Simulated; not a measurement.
# Ho2C4, PBE +U: a self-consistent calculation at fixed positions

Program: an electronic-structure code (development build), plane waves with its own PAW datasets. The cell is strained, with displaced atoms. It was generated, and needn't be a real material.

## Input

Lengths are in Å, energies in eV and positions fractional. Keys for the starting density, mixing and convergence are left out.

```yaml
crystal:
  lattice:
    - [-1.915615, 5.385331, 2.88693]
    - [3.635781, -0.067982, 0.005035]
    - [1.77965, 1.788803, -2.956275]
  atoms:
    - { symbol: Ho, position: [0.992625, 0.012666, 0.018118] }
    - { symbol: Ho, position: [0.498789, 0.997657, 0.527394] }
    - { symbol: C, position: [0.201065, 0.431542, 0.367662] }
    - { symbol: C, position: [0.699779, 0.393091, 0.908832] }
    - { symbol: C, position: [0.298583, 0.634045, 0.071924] }
    - { symbol: C, position: [0.796609, 0.584497, 0.606459] }
kpoints:
  mp_grid: { grid: [3, 6, 5], shift: [0.5, 0.0, 0.0] }
magnetization:
  spin_polarized: true
scf:
  occupations: { method: fermi_dirac }
hamiltonian:
  pseudopotentials: { kind: paw }
  xc: pbe
  hubbard:
    projectors: all-electron-ortho-atomic
    sites: [{ species: Ho, l: f, u_eff: 2.55 }]
basis:
  ecutwfc: 420
```

## Result

- Free energy: -23640.6662 eV per cell, -3940.1110 eV per atom (its zero depends on the PAW datasets)
- Energy extrapolated to zero smearing: -23640.6168 eV per cell
- Valence electrons: 58
- k-points at the start of the run: 46
- Spin: collinear
- Total spin moment of the cell: about 7.4 μB

Electrons near each atom are the smooth valence density's integral over a sphere (radii in Å: Ho 1.40, C 1.06). The spheres may overlap, only waves up to 11 Å⁻¹ are summed, and the values aren't ionic charges. The spin moments are the program's own, from other spheres that don't overlap.

| Atom | Electrons | Spin moment, μB |
|---|---|---|
| Ho 1 | 19.00 | 3.70 |
| Ho 2 | 19.07 | 3.70 |
| C 3 | 4.62 | 0.00 |
| C 4 | 4.60 | 0.00 |
| C 5 | 4.68 | 0.00 |
| C 6 | 4.62 | -0.01 |

Long-wave Fourier components of the smooth valence density, as the integral over the cell of the density times exp(-iG·r), in electrons:

| h k l | d, Å | Re | Im |
|---|---|---|---|
| 1 0 0 | 6.070 | -0.08 | 0.72 |
| 0 0 1 | 3.469 | 0.87 | 0.80 |
| 1 -1 0 | 3.179 | -1.44 | 1.73 |
| 0 1 0 | 3.095 | 19.5 | -0.37 |
| 1 -1 -1 | 3.088 | 18.9 | 5.52 |
| 1 0 1 | 3.088 | 19.4 | -3.82 |
| 0 1 1 | 3.087 | 0.09 | -0.39 |
| 2 0 0 | 3.035 | 19.2 | 1.36 |
| 1 0 -1 | 2.941 | 28.7 | 4.29 |
| 2 -1 0 | 2.601 | 32.4 | 2.76 |
| 2 -1 -1 | 2.507 | -0.34 | 1.47 |
| 1 1 1 | 2.505 | 31.1 | -3.39 |
| 1 1 0 | 2.468 | 0.64 | -0.80 |
| 2 0 1 | 2.351 | -0.61 | 1.49 |

This state isn't known to be the ground state. An open f shell has many self-consistent states, and a run often ends in a higher one.
